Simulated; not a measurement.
# Pd2Ti3Ge3, PBE: a self-consistent calculation at fixed positions

Program: an electronic-structure code (development build), plane waves with its own PAW datasets. The cell is a crystal's, with a point defect. It was generated, and needn't be a real material.

## Input

Lengths are in Å, energies in eV and positions fractional. Keys for the starting density, mixing and convergence are left out.

```yaml
crystal:
  lattice:
    - [6.613495, -0.042805, -0.018869]
    - [-3.343818, 5.758194, 0.016343]
    - [-0.010573, 0.00447, 3.747175]
  atoms:
    - { symbol: Pd, position: [0.247438, 0.002092, 0.531525] }
    - { symbol: Pd, position: [0.716959, 0.708316, 0.483154] }
    - { symbol: Ti, position: [0.577692, 0.985431, 0.013782] }
    - { symbol: Ti, position: [0.429144, 0.417139, 0.022604] }
    - { symbol: Ti, position: [0.999709, 0.569585, 0.009316] }
    - { symbol: Ge, position: [0.31242, 0.6298, 0.513029] }
    - { symbol: Ge, position: [0.677726, 0.355182, 0.476043] }
    - { symbol: Ge, position: [0.977038, 0.96934, 0.985814] }
kpoints:
  mp_grid: { grid: [3, 3, 5], shift: [0.0, 0.0, 0.0] }
magnetization:
  spin_polarized: false
scf:
  occupations: { method: fermi_dirac }
  lower_state_search: "off"
hamiltonian:
  pseudopotentials: { kind: paw }
  xc: pbe
basis:
  ecutwfc: 420
```

## Result

- Free energy: -34332.9477 eV per cell, -4291.6185 eV per atom (its zero depends on the PAW datasets)
- Energy extrapolated to zero smearing: -34332.8584 eV per cell
- Valence electrons: 114
- k-points at the start of the run: 23
- Spin: not polarised

Electrons near each atom are the smooth valence density's integral over a sphere (radii in Å: Pd 1.40, Ti 1.40, Ge 1.40). The spheres may overlap, only waves up to 11 Å⁻¹ are summed, and the values aren't ionic charges.

| Atom | Electrons |
|---|---|
| Pd 1 | 17.41 |
| Pd 2 | 17.72 |
| Ti 3 | 10.61 |
| Ti 4 | 10.85 |
| Ti 5 | 10.78 |
| Ge 6 | 13.25 |
| Ge 7 | 13.48 |
| Ge 8 | 13.17 |

Long-wave Fourier components of the smooth valence density, as its integral over the cell times exp(-iG·r), in electrons:

| h k l | d, Å | Re | Im |
|---|---|---|---|
| 1 -1 0 | 5.762 | 10.5 | -16.6 |
| 0 1 0 | 5.736 | -0.17 | 16.8 |
| 1 0 0 | 5.698 | -8.88 | 1.52 |
| 0 0 1 | 3.747 | -12.2 | -0.99 |
| 1 -2 0 | 3.329 | 18.7 | -12.8 |
| 2 -1 0 | 3.307 | 5.59 | 0.19 |
| 1 1 0 | 3.292 | 8.35 | -0.63 |
| 1 -1 -1 | 3.150 | -0.02 | 12.2 |
| 0 1 1 | 3.140 | 7.06 | -4.06 |
| 1 0 -1 | 3.136 | 8.80 | -0.45 |
| 0 1 -1 | 3.134 | 8.99 | -13.3 |
| 1 -1 1 | 3.132 | 0.69 | 11.9 |
| 1 0 1 | 3.125 | 19.7 | 4.80 |
| 2 -2 0 | 2.881 | 11.3 | -4.41 |

This state isn't known to be the ground state.
